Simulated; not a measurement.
# Sr2In4P4SiCo2Mn, r2SCAN: a self-consistent calculation at fixed positions

Program: an electronic-structure code (development build), plane waves with its own PAW datasets. The cell is a stack of two films. It was generated, and needn't be a real material.

## Input

Lengths are in Å, energies in eV and positions fractional. Keys for the starting density, mixing and convergence are left out.

```yaml
crystal:
  lattice:
    - [4.089728, 0.103837, -0.016569]
    - [1.954938, -3.538351, -0.052484]
    - [-0.092038, 0.283496, 23.248589]
  atoms:
    - { symbol: Sr, position: [0.092595, 0.681643, 0.613509] }
    - { symbol: Sr, position: [0.104537, 0.672612, 0.202174] }
    - { symbol: In, position: [0.719636, 0.360583, 0.475548] }
    - { symbol: In, position: [0.410103, 0.012394, 0.068622] }
    - { symbol: In, position: [0.783555, 0.319215, 0.342973] }
    - { symbol: In, position: [0.417806, 0.991218, 0.75407] }
    - { symbol: P, position: [0.440552, 0.99616, 0.525397] }
    - { symbol: P, position: [0.741219, 0.332054, 0.111992] }
    - { symbol: P, position: [0.433489, 0.992039, 0.292356] }
    - { symbol: P, position: [0.765532, 0.339185, 0.701707] }
    - { symbol: Si, position: [0.855283, 0.1125, 0.959001] }
    - { symbol: Co, position: [0.514871, 0.804316, 0.924788] }
    - { symbol: Co, position: [0.839169, 0.142299, 0.857309] }
    - { symbol: Mn, position: [0.200743, 0.4663, 0.887729] }
kpoints:
  mp_grid: { grid: [5, 5, 1], shift: [0.5, 0.5, 0.5] }
magnetization:
  spin_polarized: false
scf:
  occupations: { method: gaussian, width: 0.2686 }
  lower_state_search: "off"
hamiltonian:
  pseudopotentials: { kind: paw }
  xc: r2scan
basis:
  ecutwfc: 500
```

## Result

- Free energy: -47401.9215 eV per cell, -3385.8515 eV per atom (its zero depends on the PAW datasets)
- Energy extrapolated to zero smearing: -47401.7279 eV per cell
- Valence electrons: 145
- k-points at the start of the run: 13
- Spin: not polarised

Electrons near each atom are the smooth valence density's integral over a sphere (radii in Å: Sr 1.40, In 1.40, P 1.39, Si 1.40, Co 1.39, Mn 1.40). The spheres may overlap, only waves up to 11 Å⁻¹ are summed, and the values aren't ionic charges.

| Atom | Electrons |
|---|---|
| Sr 1 | 8.02 |
| Sr 2 | 8.01 |
| In 3 | 11.42 |
| In 4 | 11.43 |
| In 5 | 11.40 |
| In 6 | 11.34 |
| P 7 | 4.55 |
| P 8 | 4.57 |
| P 9 | 4.50 |
| P 10 | 4.49 |
| Si 11 | 3.20 |
| Co 12 | 16.63 |
| Co 13 | 16.48 |
| Mn 14 | 14.41 |

Long-wave Fourier components of the smooth valence density, as its integral over the cell times exp(-iG·r), in electrons:

| h k l | d, Å | Re | Im |
|---|---|---|---|
| 0 0 1 | 23.243 | 24.6 | 20.9 |
| 0 0 2 | 11.621 | 5.23 | 31.5 |
| 0 0 3 | 7.748 | -15.3 | 18.2 |
| 0 0 4 | 5.811 | -21.5 | 2.98 |
| 0 0 5 | 4.649 | -37.7 | -2.39 |
| 0 0 6 | 3.874 | -12.9 | -15.0 |
| 1 0 0 | 3.630 | -12.3 | 8.08 |
| 1 0 1 | 3.589 | -4.65 | -15.2 |
| 0 1 0 | 3.586 | 8.84 | -10.1 |
| 1 0 -1 | 3.584 | -14.7 | -9.81 |
| 0 1 -1 | 3.557 | 16.7 | -0.29 |
| 0 1 1 | 3.531 | 12.7 | 18.0 |
| 1 1 0 | 3.475 | 4.51 | -12.3 |
| 1 0 2 | 3.469 | -27.2 | 3.00 |

This state isn't known to be the ground state.
